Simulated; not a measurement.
# Al8C3N4, PBE: a self-consistent calculation at fixed positions

Program: an electronic-structure code (development build), plane waves with its own PAW datasets. The cell matches entry 2311039 of the Crystallography Open Database, at 0.988 times its volume per atom.

## Input

Lengths are in Å, energies in eV and positions fractional. Keys for the starting density, mixing and convergence are left out.

```yaml
crystal:
  lattice:
    - [3.198414, 0.0, 0.0]
    - [-1.599207, 2.76991, 0.0]
    - [0.0, -1.846603, 18.288035]
  atoms:
    - { symbol: Al, position: [0.6852, 0.3704, 0.0556] }
    - { symbol: Al, position: [0.2268, 0.4536, 0.6804] }
    - { symbol: C, position: [0.1898, 0.3796, 0.5694] }
    - { symbol: Al, position: [0.9365, 0.873, 0.8095] }
    - { symbol: Al, position: [0.0633, 0.1266, 0.1899] }
    - { symbol: "N", position: [0.7212, 0.4424, 0.1636] }
    - { symbol: Al, position: [0.8522, 0.7044, 0.5566] }
    - { symbol: C, position: [0.8112, 0.6224, 0.4336] }
    - { symbol: Al, position: [0.315, 0.63, 0.945] }
    - { symbol: "N", position: [0.2788, 0.5576, 0.8364] }
    - { symbol: Al, position: [0.1494, 0.2988, 0.4482] }
    - { symbol: "N", position: [0.0993, 0.1986, 0.2979] }
    - { symbol: C, position: [0.0, 0.0, 0.0] }
    - { symbol: "N", position: [0.9005, 0.801, 0.7015] }
    - { symbol: Al, position: [0.7752, 0.5504, 0.3256] }
kpoints:
  mp_grid: { grid: [6, 6, 1], shift: [0.0, 0.5, 0.0] }
magnetization:
  spin_polarized: false
scf:
  occupations: { method: fermi_dirac, width: 0.0857 }
  lower_state_search: "off"
hamiltonian:
  pseudopotentials: { kind: paw }
  xc: pbe
basis:
  ecutwfc: 420
```

## Result

- Free energy: -6597.6391 eV per cell, -439.8426 eV per atom (its zero depends on the PAW datasets)
- Energy extrapolated to zero smearing: -6597.6091 eV per cell
- Valence electrons: 56
- k-points at the start of the run: 12
- Spin: not polarised

Electrons near each atom are the smooth valence density's integral over a sphere (radii in Å: Al 1.40, C 1.06, N 1.02). The spheres may overlap, only waves up to 11 Å⁻¹ are summed, and the values aren't ionic charges.

| Atom | Electrons |
|---|---|
| Al 1 | 2.73 |
| Al 2 | 3.33 |
| C 3 | 4.23 |
| Al 4 | 3.22 |
| Al 5 | 3.21 |
| N 6 | 5.09 |
| Al 7 | 3.45 |
| C 8 | 4.24 |
| Al 9 | 2.72 |
| N 10 | 5.09 |
| Al 11 | 3.44 |
| N 12 | 5.11 |
| C 13 | 3.98 |
| N 14 | 5.14 |
| Al 15 | 3.24 |

Long-wave Fourier components of the smooth valence density, as its integral over the cell times exp(-iG·r), in electrons:

| h k l | d, Å | Re | Im |
|---|---|---|---|
| 0 0 1 | 18.288 | -1.62 | 0.18 |
| 0 0 2 | 9.144 | -2.46 | -0.16 |
| 0 0 3 | 6.096 | -0.13 | -0.02 |
| 0 0 4 | 4.572 | 1.18 | 0.05 |
| 0 0 5 | 3.658 | 1.95 | -0.10 |
| 0 0 6 | 3.048 | 7.51 | 0.25 |
| 0 1 -1 | 2.766 | 9.14 | 0.00 |
| 1 0 0 | 2.766 | 9.14 | 0.00 |
| 1 -1 0 | 2.766 | 9.14 | 0.00 |
| 0 1 0 | 2.756 | -6.08 | 0.03 |
| 1 0 -1 | 2.756 | -6.07 | -0.03 |
| 1 -1 1 | 2.756 | -6.07 | 0.03 |
| 0 1 -2 | 2.715 | 1.99 | 0.01 |
| 1 0 1 | 2.715 | 1.99 | -0.01 |

This state isn't known to be the ground state.
